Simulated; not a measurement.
# PLiS4Zn, a composed functional: a self-consistent calculation at fixed positions

Program: an electronic-structure code (development build), plane waves with its own PAW datasets. The cell is strained, with displaced atoms. It was generated, and needn't be a real material.

## Input

Lengths are in Å, energies in eV and positions fractional. Keys for the starting density, mixing and convergence are left out.

```yaml
crystal:
  lattice:
    - [-0.020632, 5.524438, 0.024987]
    - [5.555405, -0.020632, 0.055221]
    - [2.724493, 2.732494, -4.319032]
  atoms:
    - { symbol: P, position: [0.70584, 0.245666, 0.519087] }
    - { symbol: Li, position: [0.496359, 0.499986, 0.98625] }
    - { symbol: S, position: [0.395975, 0.918434, 0.737281] }
    - { symbol: S, position: [0.07589, 0.118942, 0.307563] }
    - { symbol: S, position: [0.874484, 0.353595, 0.715265] }
    - { symbol: S, position: [0.721869, 0.577575, 0.220264] }
    - { symbol: Zn, position: [0.014505, 0.015857, 0.038691] }
kpoints:
  mp_grid: { grid: [4, 4, 4], shift: [0.5, 0.5, 0.0] }
magnetization:
  spin_polarized: false
scf:
  occupations: { method: fermi_dirac, width: 0.0257 }
  lower_state_search: "off"
hamiltonian:
  pseudopotentials: { kind: paw }
  xc:
    exchange: { pbe: { weight: 1.0, kappa: 1.079, mu: 0.1822 } }
    correlation: pbe
basis:
  ecutwfc: 420
```

## Result

- Free energy: -7845.2490 eV per cell, -1120.7499 eV per atom (its zero depends on the PAW datasets)
- Energy extrapolated to zero smearing: -7845.2490 eV per cell
- Valence electrons: 44
- k-points at the start of the run: 32
- Spin: not polarised

Electrons near each atom are the smooth valence density's integral over a sphere (radii in Å: P 1.39, Li 1.40, S 1.32, Zn 1.40). The spheres may overlap, only waves up to 11 Å⁻¹ are summed, and the values aren't ionic charges.

| Atom | Electrons |
|---|---|
| P 1 | 6.16 |
| Li 2 | 3.03 |
| S 3 | 5.69 |
| S 4 | 5.63 |
| S 5 | 5.53 |
| S 6 | 5.80 |
| Zn 7 | 11.75 |

Long-wave Fourier components of the smooth valence density, as the integral over the cell of the density times exp(-iG·r), in electrons:

| h k l | d, Å | Re | Im |
|---|---|---|---|
| 0 1 0 | 4.727 | 8.31 | -6.43 |
| 1 0 0 | 4.685 | 9.59 | 4.72 |
| 1 0 1 | 4.647 | 7.65 | -8.82 |
| 0 1 1 | 4.643 | 6.38 | 3.37 |
| 0 0 1 | 4.358 | 6.90 | -1.70 |
| 1 -1 0 | 3.932 | 7.61 | -2.53 |
| 1 1 1 | 3.902 | 7.78 | -3.65 |
| 1 1 0 | 2.937 | 11.0 | -10.8 |
| 1 -1 1 | 2.930 | 10.3 | -10.9 |
| 1 -1 -1 | 2.909 | 12.6 | 10.5 |
| 1 1 2 | 2.878 | 9.71 | 4.55 |
| 0 2 1 | 2.777 | 2.61 | -4.38 |
| 2 0 1 | 2.762 | 2.55 | -1.33 |
| 0 1 -1 | 2.596 | 4.85 | 2.04 |

This state isn't known to be the ground state.
